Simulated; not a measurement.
# Ni2Ge2Ho, PBE: a self-consistent calculation at fixed positions

Program: an electronic-structure code (development build), plane waves with its own PAW datasets. The cell is a known structure type with other elements put in, then strained and with its atoms displaced. It was generated, and needn't be a real material.

## Input

Lengths are in Å, energies in eV and positions fractional. Keys for the starting density, mixing and convergence are left out.

```yaml
crystal:
  lattice:
    - [-0.092383, 3.976578, -0.035259]
    - [3.925909, -0.092383, 0.008739]
    - [1.90614, 1.98496, -4.960453]
  atoms:
    - { symbol: Ni, position: [0.772997, 0.272307, 0.498888] }
    - { symbol: Ni, position: [0.197267, 0.757617, 0.593248] }
    - { symbol: Ge, position: [0.437517, 0.420554, 0.246439] }
    - { symbol: Ge, position: [0.617253, 0.631669, 0.708383] }
    - { symbol: Ho, position: [0.989229, 0.972227, 0.976917] }
kpoints:
  mp_grid: { grid: [5, 5, 4], shift: [0.0, 0.0, 0.0] }
magnetization:
  spin_polarized: true
scf:
  occupations: { method: fermi_dirac }
hamiltonian:
  pseudopotentials: { kind: paw }
  xc: pbe
basis:
  ecutwfc: 420
```

## Result

- Free energy: -31589.7957 eV per cell, -6317.9591 eV per atom (its zero depends on the PAW datasets)
- Energy extrapolated to zero smearing: -31589.7120 eV per cell
- Valence electrons: 85
- k-points at the start of the run: 51
- Spin: collinear
- Total spin moment of the cell: about 3.7 μB

Electrons near each atom are the smooth valence density's integral over a sphere (radii in Å: Ni 1.38, Ge 1.40, Ho 1.40). The spheres may overlap, only waves up to 11 Å⁻¹ are summed, and the values aren't ionic charges. The spin moments are the program's own, from other spheres that don't overlap.

| Atom | Electrons | Spin moment, μB |
|---|---|---|
| Ni 1 | 18.13 | 0.01 |
| Ni 2 | 18.36 | 0.03 |
| Ge 3 | 13.22 | 0.00 |
| Ge 4 | 13.99 | 0.00 |
| Ho 5 | 19.06 | 3.63 |

Long-wave Fourier components of the smooth valence density, as its integral over the cell times exp(-iG·r), in electrons:

| h k l | d, Å | Re | Im |
|---|---|---|---|
| 0 0 1 | 4.947 | -15.2 | 10.9 |
| 1 0 1 | 3.709 | 7.48 | 3.21 |
| 1 0 0 | 3.665 | 4.35 | 4.81 |
| 0 1 0 | 3.651 | -3.07 | 5.59 |
| 0 1 1 | 3.642 | -3.46 | 7.82 |
| 1 -1 0 | 2.859 | 5.98 | -6.44 |
| 1 1 1 | 2.728 | 2.74 | 9.05 |
| 1 0 2 | 2.559 | 20.0 | 10.2 |
| 0 1 -1 | 2.529 | 31.7 | -1.69 |
| 0 1 2 | 2.520 | 36.3 | -0.87 |
| 1 0 -1 | 2.516 | 10.4 | -9.02 |
| 1 -1 1 | 2.492 | 32.3 | -2.52 |
| 0 0 2 | 2.473 | 11.9 | -12.5 |
| 1 -1 -1 | 2.459 | 29.9 | 7.12 |

This state isn't known to be the ground state. An open f shell has many self-consistent states, and a run often ends in a higher one.
